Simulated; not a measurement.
# SeW2, PBEsol: a self-consistent calculation at fixed positions

Program: an electronic-structure code (development build), plane waves with its own PAW datasets. The cell is a known structure type with other elements put in, then strained and with its atoms displaced. It was generated, and needn't be a real material.

## Input

Lengths are in Å, energies in eV and positions fractional. Keys for the starting density, mixing and convergence are left out.

```yaml
crystal:
  lattice:
    - [0.072754, 3.491027, 3.334412]
    - [3.366369, 0.030124, 3.377042]
    - [3.414966, 3.582254, -0.018473]
  atoms:
    - { symbol: Se, position: [0.009058, 0.01106, 0.98142] }
    - { symbol: W, position: [0.250978, 0.270217, 0.246251], spin: 1, spin_axis: [-0.35145, -0.13988, 0.9257] }
    - { symbol: W, position: [0.741502, 0.757139, 0.755223], spin: 1, spin_axis: [0.05742, -0.39582, 0.91653] }
kpoints:
  mp_grid: { grid: [5, 5, 5], shift: [0.0, 0.5, 0.0] }
magnetization:
  noncollinear: true
  spin_orbit: false
scf:
  occupations: { method: fermi_dirac }
hamiltonian:
  pseudopotentials: { kind: paw }
  xc: pbesol
basis:
  ecutwfc: 420
```

## Result

- Free energy: -25929.5740 eV per cell, -8643.1913 eV per atom (its zero depends on the PAW datasets)
- Energy extrapolated to zero smearing: -25929.4931 eV per cell
- Valence electrons: 44
- k-points at the start of the run: 63
- Spin: spinor wavefunctions
- Total spin moment of the cell: about (0.0, 0.0, 0.0) μB

Electrons near each atom are the smooth valence density's integral over a sphere (radii in Å: Se 1.40, W 1.40). The spheres may overlap, only waves up to 11 Å⁻¹ are summed, and the values aren't ionic charges. The spin moments are the program's own, under a smooth weight round each atom that overlaps its neighbours', so an atom can show some of a neighbour's spin and they needn't add up to the total.

| Atom | Electrons | Spin moment (x, y, z), μB |
|---|---|---|
| Se 1 | 14.90 | 0.00, 0.00, 0.00 |
| W 2 | 11.85 | -0.90, 0.56, 0.04 |
| W 3 | 11.86 | 0.88, -0.54, -0.04 |

Long-wave Fourier components of the smooth valence density, as its integral over the cell times exp(-iG·r), in electrons:

| h k l | d, Å | Re | Im |
|---|---|---|---|
| 0 0 1 | 3.997 | 13.0 | 1.45 |
| 1 1 1 | 3.971 | 13.3 | -0.18 |
| 0 1 0 | 3.925 | 11.6 | -0.79 |
| 1 0 0 | 3.860 | 11.7 | -0.71 |
| 1 0 1 | 3.519 | -5.15 | 0.39 |
| 1 1 0 | 3.365 | -4.69 | -0.46 |
| 0 1 1 | 3.353 | -4.58 | 2.03 |
| 1 1 2 | 2.472 | 20.5 | 0.19 |
| 0 1 -1 | 2.454 | 20.3 | -2.63 |
| 2 1 1 | 2.410 | 20.0 | -1.08 |
| 1 -1 0 | 2.386 | 19.7 | 1.29 |
| 1 2 1 | 2.384 | 19.5 | -2.34 |
| 1 0 -1 | 2.366 | 19.4 | -1.26 |
| 1 0 2 | 2.134 | 7.84 | 1.44 |

This state isn't known to be the ground state.
